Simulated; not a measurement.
# B4Cl2Cd2Bi2, a composed functional: a self-consistent calculation at fixed positions

Program: an electronic-structure code (development build), plane waves with its own PAW datasets. The cell is a slab in vacuum. It was generated, and needn't be a real material.

## Input

Lengths are in Å, energies in eV and positions fractional. Keys for the starting density, mixing and convergence are left out.

```yaml
crystal:
  lattice:
    - [5.912031, 0.0, 0.0]
    - [0.001576, -4.037366, 0.0]
    - [0.0, 0.0, 22.82891178]
  atoms:
    - { symbol: B, position: [0.42244, 0.2904, 0.45556104] }
    - { symbol: B, position: [0.350775, 0.764346, 0.54575065] }
    - { symbol: B, position: [0.33019, 0.25251, 0.62591313] }
    - { symbol: B, position: [0.403149, 0.766981, 0.37396083] }
    - { symbol: Cl, position: [0.934795, 0.753017, 0.44265676] }
    - { symbol: Cl, position: [0.803332, 0.258446, 0.55937842] }
    - { symbol: Cd, position: [0.566525, 0.748492, 0.47590437] }
    - { symbol: Cd, position: [0.189816, 0.259066, 0.53331273] }
    - { symbol: Bi, position: [0.273981, 0.252871, 0.37233488] }
    - { symbol: Bi, position: [0.457635, 0.708752, 0.62766513] }
kpoints:
  mp_grid: { grid: [3, 5, 1], shift: [0.0, 0.0, 0.0] }
magnetization:
  spin_polarized: false
scf:
  occupations: { method: fermi_dirac }
  lower_state_search: "off"
hamiltonian:
  pseudopotentials: { kind: paw }
  xc: { exchange: { slater: 0.61, rpbe: 0.39 }, correlation: vwn5 }
efield:
  axis: 3
  dipole_correction: true
basis:
  ecutwfc: 420
```

## Result

- Free energy: -43632.2853 eV per cell, -4363.2285 eV per atom (its zero depends on the PAW datasets)
- Energy extrapolated to zero smearing: -43632.1945 eV per cell
- Valence electrons: 96
- k-points at the start of the run: 8
- Spin: not polarised

Electrons near each atom are the smooth valence density's integral over a sphere (radii in Å: B 1.15, Cl 1.28, Cd 1.40, Bi 1.40). The spheres may overlap, only waves up to 11 Å⁻¹ are summed, and the values aren't ionic charges.

| Atom | Electrons |
|---|---|
| B 1 | 2.84 |
| B 2 | 3.07 |
| B 3 | 2.77 |
| B 4 | 2.63 |
| Cl 5 | 6.28 |
| Cl 6 | 6.27 |
| Cd 7 | 19.26 |
| Cd 8 | 19.15 |
| Bi 9 | 13.24 |
| Bi 10 | 13.38 |

Long-wave Fourier components of the smooth valence density, as its integral over the cell times exp(-iG·r), in electrons:

| h k l | d, Å | Re | Im |
|---|---|---|---|
| 0 0 1 | 22.829 | -82.4 | 1.24 |
| 0 0 2 | 11.415 | 49.9 | -2.27 |
| 0 0 3 | 7.610 | -17.4 | 2.92 |
| 1 0 0 | 5.912 | -22.8 | -23.4 |
| 1 0 1 | 5.723 | 15.5 | 13.8 |
| 1 0 -1 | 5.723 | 20.1 | 21.4 |
| 0 0 4 | 5.707 | 0.35 | -3.13 |
| 1 0 2 | 5.250 | -5.49 | -0.99 |
| 1 0 -2 | 5.250 | -7.30 | -7.69 |
| 1 0 3 | 4.669 | 1.61 | -5.04 |
| 1 0 -3 | 4.669 | -8.44 | -9.83 |
| 0 0 5 | 4.566 | -1.10 | 2.89 |
| 1 0 4 | 4.106 | -7.68 | -0.19 |
| 1 0 -4 | 4.106 | 18.5 | 21.4 |

This state isn't known to be the ground state.
